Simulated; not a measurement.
# O4IPrBi2, r2SCAN: a self-consistent calculation at fixed positions

Program: an electronic-structure code (development build), plane waves with its own PAW datasets. The cell is strained, with displaced atoms. It was generated, and needn't be a real material.

## Input

Lengths are in Å, energies in eV and positions fractional. Keys for the starting density, mixing and convergence are left out.

```yaml
crystal:
  lattice:
    - [4.109, 0.010808, 0.03007]
    - [0.010808, 3.981815, -0.009384]
    - [0.072875, -0.022743, 9.734679]
  atoms:
    - { symbol: O, position: [0.509478, 0.00406, 0.85152] }
    - { symbol: O, position: [0.995188, 0.498439, 0.849729] }
    - { symbol: O, position: [0.496632, 0.001029, 0.151359] }
    - { symbol: O, position: [0.001345, 0.505883, 0.148509] }
    - { symbol: I, position: [0.007982, 0.998814, 0.501944] }
    - { symbol: Pr, position: [0.995731, 0.007576, 0.999139] }
    - { symbol: Bi, position: [0.497049, 0.49898, 0.736766] }
    - { symbol: Bi, position: [0.501723, 0.501882, 0.263837] }
kpoints:
  mp_grid: { grid: [5, 5, 2], shift: [0.5, 0.0, 0.5] }
magnetization:
  spin_polarized: false
scf:
  occupations: { method: fermi_dirac }
  lower_state_search: standard
hamiltonian:
  pseudopotentials: { kind: paw }
  xc: r2scan
basis:
  ecutwfc: 500
```

## Result

- Free energy: -41577.4589 eV per cell, -5197.1824 eV per atom (its zero depends on the PAW datasets)
- Energy extrapolated to zero smearing: -41577.2730 eV per cell
- Valence electrons: 84
- k-points at the start of the run: 25
- Spin: not polarised

Electrons near each atom are the smooth valence density's integral over a sphere (radii in Å: O 0.95, I 1.40, Pr 1.40, Bi 1.40). The spheres may overlap, only waves up to 11 Å⁻¹ are summed, and the values aren't ionic charges.

| Atom | Electrons |
|---|---|
| O 1 | 5.67 |
| O 2 | 5.67 |
| O 3 | 5.67 |
| O 4 | 5.66 |
| I 5 | 15.12 |
| Pr 6 | 10.30 |
| Bi 7 | 12.60 |
| Bi 8 | 12.59 |

Long-wave Fourier components of the smooth valence density, as the integral over the cell of the density times exp(-iG·r), in electrons:

| h k l | d, Å | Re | Im |
|---|---|---|---|
| 0 0 1 | 9.734 | 7.19 | 0.24 |
| 0 0 2 | 4.867 | -6.07 | -0.14 |
| 1 0 0 | 4.109 | 0.36 | -0.18 |
| 0 1 0 | 3.982 | 0.32 | -0.24 |
| 1 0 1 | 3.805 | -3.12 | 1.28 |
| 1 0 -1 | 3.765 | -2.70 | 0.71 |
| 0 1 -1 | 3.692 | -3.44 | -0.54 |
| 0 1 1 | 3.679 | -2.57 | -0.36 |
| 0 0 3 | 3.245 | -18.4 | 0.57 |
| 1 0 2 | 3.163 | 32.3 | -0.73 |
| 1 0 -2 | 3.117 | 33.0 | -0.05 |
| 0 1 -2 | 3.089 | 31.7 | -0.06 |
| 0 1 2 | 3.075 | 32.1 | -0.41 |
| 1 1 0 | 2.867 | 12.2 | -0.17 |

This state isn't known to be the ground state. Spin polarisation was switched off, and a magnetic state may lie much lower.
